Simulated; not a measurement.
# Ir3Si2Ce, PBE: a self-consistent calculation at fixed positions

Program: an electronic-structure code (development build), plane waves with its own PAW datasets. The cell is a known structure type with other elements put in, then strained and with its atoms displaced. It was generated, and needn't be a real material.

## Input

Lengths are in Å, energies in eV and positions fractional. Keys for the starting density, mixing and convergence are left out.

```yaml
crystal:
  lattice:
    - [2.901344, 5.007761, -0.01228]
    - [-2.871561, 4.990566, 0.005944]
    - [-0.010122, -0.002032, 3.213688]
  atoms:
    - { symbol: Ir, position: [0.51906, 0.496357, 0.502894] }
    - { symbol: Ir, position: [0.502438, 0.000697, 0.510773] }
    - { symbol: Ir, position: [0.002297, 0.508989, 0.50527] }
    - { symbol: Si, position: [0.334947, 0.328119, 0.982549] }
    - { symbol: Si, position: [0.655707, 0.675092, 0.004476] }
    - { symbol: Ce, position: [0.993953, 0.004871, 0.01886] }
kpoints:
  mp_grid: { grid: [4, 4, 6], shift: [0.0, 0.5, 0.5] }
magnetization:
  spin_polarized: false
scf:
  occupations: { method: fermi_dirac }
  lower_state_search: "off"
hamiltonian:
  pseudopotentials: { kind: paw }
  xc: pbe
basis:
  ecutwfc: 420
```

## Result

- Free energy: -43656.3374 eV per cell, -7276.0562 eV per atom (its zero depends on the PAW datasets)
- Energy extrapolated to zero smearing: -43656.2034 eV per cell
- Valence electrons: 71
- k-points at the start of the run: 48
- Spin: not polarised

Electrons near each atom are the smooth valence density's integral over a sphere (radii in Å: Ir 1.40, Si 1.40, Ce 1.40). The spheres may overlap, only waves up to 11 Å⁻¹ are summed, and the values aren't ionic charges.

| Atom | Electrons |
|---|---|
| Ir 1 | 16.49 |
| Ir 2 | 16.55 |
| Ir 3 | 16.42 |
| Si 4 | 4.74 |
| Si 5 | 4.93 |
| Ce 6 | 9.39 |

Long-wave Fourier components of the smooth valence density, as its integral over the cell times exp(-iG·r), in electrons:

| h k l | d, Å | Re | Im |
|---|---|---|---|
| 1 0 0 | 5.012 | -8.24 | 1.92 |
| 1 1 0 | 4.999 | -8.20 | -0.08 |
| 0 1 0 | 4.986 | -7.95 | 0.18 |
| 0 0 1 | 3.214 | -24.2 | 0.81 |
| 2 1 0 | 2.894 | -3.24 | 2.92 |
| 1 -1 0 | 2.886 | -3.63 | -1.27 |
| 1 2 0 | 2.879 | -3.60 | -0.32 |
| 1 0 -1 | 2.713 | 11.6 | 0.02 |
| 0 1 1 | 2.707 | 11.9 | -0.69 |
| 1 1 -1 | 2.705 | 11.9 | 1.30 |
| 1 1 1 | 2.702 | 11.6 | -1.17 |
| 1 0 1 | 2.698 | 11.7 | -1.89 |
| 0 1 -1 | 2.695 | 11.7 | -0.03 |
| 2 0 0 | 2.506 | 26.8 | -2.24 |

This state isn't known to be the ground state.
